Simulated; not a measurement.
# P2Zn2K2, r2SCAN: a self-consistent calculation at fixed positions

Program: an electronic-structure code (development build), plane waves with its own PAW datasets. The cell is strained, with displaced atoms. It was generated, and needn't be a real material.

## Input

Lengths are in Å, energies in eV and positions fractional. Keys for the starting density, mixing and convergence are left out.

```yaml
crystal:
  lattice:
    - [2.039049, 3.484519, -0.001241]
    - [-1.983312, 3.452339, -0.024348]
    - [0.057287, -0.036627, 9.803013]
  atoms:
    - { symbol: P, position: [0.335833, 0.325686, 0.251485] }
    - { symbol: P, position: [0.644014, 0.675014, 0.726102] }
    - { symbol: Zn, position: [0.353754, 0.292381, 0.750072] }
    - { symbol: Zn, position: [0.716575, 0.634919, 0.25735] }
    - { symbol: K, position: [0.062964, 0.968315, 0.003798] }
    - { symbol: K, position: [0.99955, 0.026359, 0.490942] }
kpoints:
  mp_grid: { grid: [5, 5, 2], shift: [0.0, 0.5, 0.0] }
magnetization:
  spin_polarized: false
scf:
  occupations: { method: gaussian, width: 0.0293 }
  lower_state_search: "off"
hamiltonian:
  pseudopotentials: { kind: paw }
  xc: r2scan
basis:
  ecutwfc: 500
```

## Result

- Free energy: -11257.6688 eV per cell, -1876.2781 eV per atom (its zero depends on the PAW datasets)
- Energy extrapolated to zero smearing: -11257.6688 eV per cell
- Valence electrons: 52
- k-points at the start of the run: 26
- Spin: not polarised

Electrons near each atom are the smooth valence density's integral over a sphere (radii in Å: P 1.39, Zn 1.40, K 1.40). The spheres may overlap, only waves up to 11 Å⁻¹ are summed, and the values aren't ionic charges.

| Atom | Electrons |
|---|---|
| P 1 | 4.70 |
| P 2 | 4.69 |
| Zn 3 | 11.54 |
| Zn 4 | 11.55 |
| K 5 | 7.84 |
| K 6 | 7.89 |

Long-wave Fourier components of the smooth valence density, as the integral over the cell of the density times exp(-iG·r), in electrons:

| h k l | d, Å | Re | Im |
|---|---|---|---|
| 0 0 1 | 9.802 | -1.28 | -0.69 |
| 0 0 2 | 4.901 | -13.8 | 0.42 |
| 1 0 0 | 3.504 | 0.80 | -0.74 |
| 1 1 0 | 3.468 | -2.01 | -2.25 |
| 0 1 0 | 3.455 | 0.62 | -1.74 |
| 1 0 1 | 3.306 | 11.8 | -6.95 |
| 1 0 -1 | 3.293 | -12.0 | 1.40 |
| 1 1 -1 | 3.277 | 10.6 | 0.72 |
| 0 1 -1 | 3.273 | -10.7 | -1.73 |
| 0 0 3 | 3.267 | 2.20 | -1.19 |
| 1 1 1 | 3.262 | -9.90 | 0.14 |
| 0 1 1 | 3.245 | 11.5 | 4.48 |
| 1 0 2 | 2.859 | 17.3 | -2.66 |
| 0 1 -2 | 2.842 | 18.4 | 1.97 |

This state isn't known to be the ground state.
